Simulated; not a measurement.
# PbTiO3, a composed functional: a self-consistent calculation at fixed positions

Program: an electronic-structure code (development build), plane waves with its own PAW datasets. The cell matches entry 9011190 of the Crystallography Open Database, at 1.026 times its volume per atom.

## Input

Lengths are in Å, energies in eV and positions fractional. Keys for the starting density, mixing and convergence are left out.

```yaml
crystal:
  lattice:
    - [3.92856528, 0.0, 0.0]
    - [0.0, 3.92856528, 0.0]
    - [0.0, 0.0, 4.20694372]
  atoms:
    - { symbol: Pb, position: [0.0, 0.0, 0.0] }
    - { symbol: Ti, position: [0.5, 0.5, 0.54] }
    - { symbol: O, position: [0.5, 0.5, 0.118] }
    - { symbol: O, position: [0.5, 0.0, 0.621] }
    - { symbol: O, position: [0.0, 0.5, 0.621] }
kpoints:
  mp_grid: { grid: [5, 5, 4], shift: [0.0, 0.0, 0.5] }
magnetization:
  spin_polarized: false
scf:
  occupations: { method: fermi_dirac }
  lower_state_search: "off"
hamiltonian:
  pseudopotentials: { kind: paw }
  xc:
    exchange: { pbe: { weight: 1.0, kappa: 0.52, mu: 0.2442 } }
    correlation: pbe
basis:
  ecutwfc: 420
```

## Result

- Free energy: -16137.3674 eV per cell, -3227.4735 eV per atom (its zero depends on the PAW datasets)
- Energy extrapolated to zero smearing: -16137.3674 eV per cell
- Valence electrons: 44
- k-points at the start of the run: 12
- Spin: not polarised

Electrons near each atom are the smooth valence density's integral over a sphere (radii in Å: Pb 1.40, Ti 1.40, O 0.95). The spheres may overlap, only waves up to 11 Å⁻¹ are summed, and the values aren't ionic charges.

| Atom | Electrons |
|---|---|
| Pb 1 | 11.82 |
| Ti 2 | 11.93 |
| O 3 | 5.67 |
| O 4 | 5.68 |
| O 5 | 5.68 |

Long-wave Fourier components of the smooth valence density, as its integral over the cell times exp(-iG·r), in electrons:

| h k l | d, Å | Re | Im |
|---|---|---|---|
| 0 0 1 | 4.207 | -2.59 | 5.83 |
| 0 1 0 | 3.929 | -4.34 | 0.00 |
| 1 0 0 | 3.929 | -4.34 | 0.00 |
| 0 1 1 | 2.871 | 10.6 | 1.22 |
| 0 1 -1 | 2.871 | 10.6 | -1.22 |
| 1 0 1 | 2.871 | 10.6 | 1.22 |
| 1 0 -1 | 2.871 | 10.6 | -1.22 |
| 1 1 0 | 2.778 | 9.30 | 0.00 |
| 1 -1 0 | 2.778 | 9.30 | 0.00 |
| 1 1 1 | 2.318 | 7.86 | -6.10 |
| 1 1 -1 | 2.318 | 7.86 | 6.10 |
| 1 -1 1 | 2.318 | 7.86 | -6.10 |
| 1 -1 -1 | 2.318 | 7.86 | 6.10 |
| 0 0 2 | 2.103 | 9.70 | -12.2 |

This state isn't known to be the ground state.
